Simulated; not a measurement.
# Ta6Be2C4Al, a composed functional: a self-consistent calculation at fixed positions

Program: an electronic-structure code (development build), plane waves with its own PAW datasets. The cell is a crystal's, with a point defect. It was generated, and needn't be a real material.

## Input

Lengths are in Å, energies in eV and positions fractional. Keys for the starting density, mixing and convergence are left out.

```yaml
crystal:
  lattice:
    - [3.147926, -0.001782, 0.014022]
    - [-1.575506, 2.723115, -0.004226]
    - [0.086833, 0.019911, 19.32158]
  atoms:
    - { symbol: Ta, position: [0.659604, 0.355839, 0.638585] }
    - { symbol: Ta, position: [0.353219, 0.690075, 0.130362] }
    - { symbol: Ta, position: [0.676055, 0.321897, 0.86514] }
    - { symbol: Ta, position: [0.331639, 0.648298, 0.360861] }
    - { symbol: Ta, position: [0.966255, 0.972464, 0.497391] }
    - { symbol: Ta, position: [0.01103, 0.020021, 0.9936] }
    - { symbol: Be, position: [0.001957, 0.02254, 0.745344] }
    - { symbol: Be, position: [0.996746, 0.000934, 0.249486] }
    - { symbol: C, position: [0.367705, 0.670318, 0.56573] }
    - { symbol: C, position: [0.663758, 0.347287, 0.067176] }
    - { symbol: C, position: [0.353417, 0.659531, 0.935188] }
    - { symbol: C, position: [0.665788, 0.334789, 0.432332] }
    - { symbol: Al, position: [0.301023, 0.619161, 0.781315] }
kpoints:
  mp_grid: { grid: [7, 7, 1], shift: [0.0, 0.5, 0.5] }
magnetization:
  spin_polarized: false
scf:
  occupations: { method: fermi_dirac }
  lower_state_search: "off"
hamiltonian:
  pseudopotentials: { kind: paw }
  xc: { exchange: { b88: 0.24, pbe: 0.76 }, correlation: vwn5 }
basis:
  ecutwfc: 420
```

## Result

- Free energy: -61925.7918 eV per cell, -4763.5224 eV per atom (its zero depends on the PAW datasets)
- Energy extrapolated to zero smearing: -61925.7021 eV per cell
- Valence electrons: 101
- k-points at the start of the run: 25
- Spin: not polarised

Electrons near each atom are the smooth valence density's integral over a sphere (radii in Å: Ta 1.40, Be 1.31, C 1.06, Al 1.40). The spheres may overlap, only waves up to 11 Å⁻¹ are summed, and the values aren't ionic charges.

| Atom | Electrons |
|---|---|
| Ta 1 | 11.20 |
| Ta 2 | 11.30 |
| Ta 3 | 11.73 |
| Ta 4 | 11.18 |
| Ta 5 | 11.57 |
| Ta 6 | 11.65 |
| Be 7 | 2.74 |
| Be 8 | 1.55 |
| C 9 | 4.05 |
| C 10 | 4.08 |
| C 11 | 4.20 |
| C 12 | 4.08 |
| Al 13 | 3.41 |

Long-wave Fourier components of the smooth valence density, as its integral over the cell times exp(-iG·r), in electrons:

| h k l | d, Å | Re | Im |
|---|---|---|---|
| 0 0 1 | 19.321 | 1.28 | 3.25 |
| 0 0 2 | 9.661 | 21.7 | 2.18 |
| 0 0 3 | 6.440 | 0.33 | -1.77 |
| 0 0 4 | 4.830 | -15.6 | -0.10 |
| 0 0 5 | 3.864 | -2.09 | 1.30 |
| 0 0 6 | 3.220 | 15.0 | 3.47 |
| 0 0 7 | 2.760 | -1.52 | 2.18 |
| 1 -1 0 | 2.727 | -1.73 | 1.37 |
| 1 0 0 | 2.724 | -4.74 | 1.36 |
| 0 1 0 | 2.722 | -4.09 | 0.70 |
| 1 -1 1 | 2.702 | 9.87 | 0.71 |
| 1 0 1 | 2.700 | -11.5 | -1.10 |
| 1 -1 -1 | 2.697 | -13.1 | 0.33 |
| 0 1 1 | 2.696 | 12.7 | -1.91 |

This state isn't known to be the ground state.
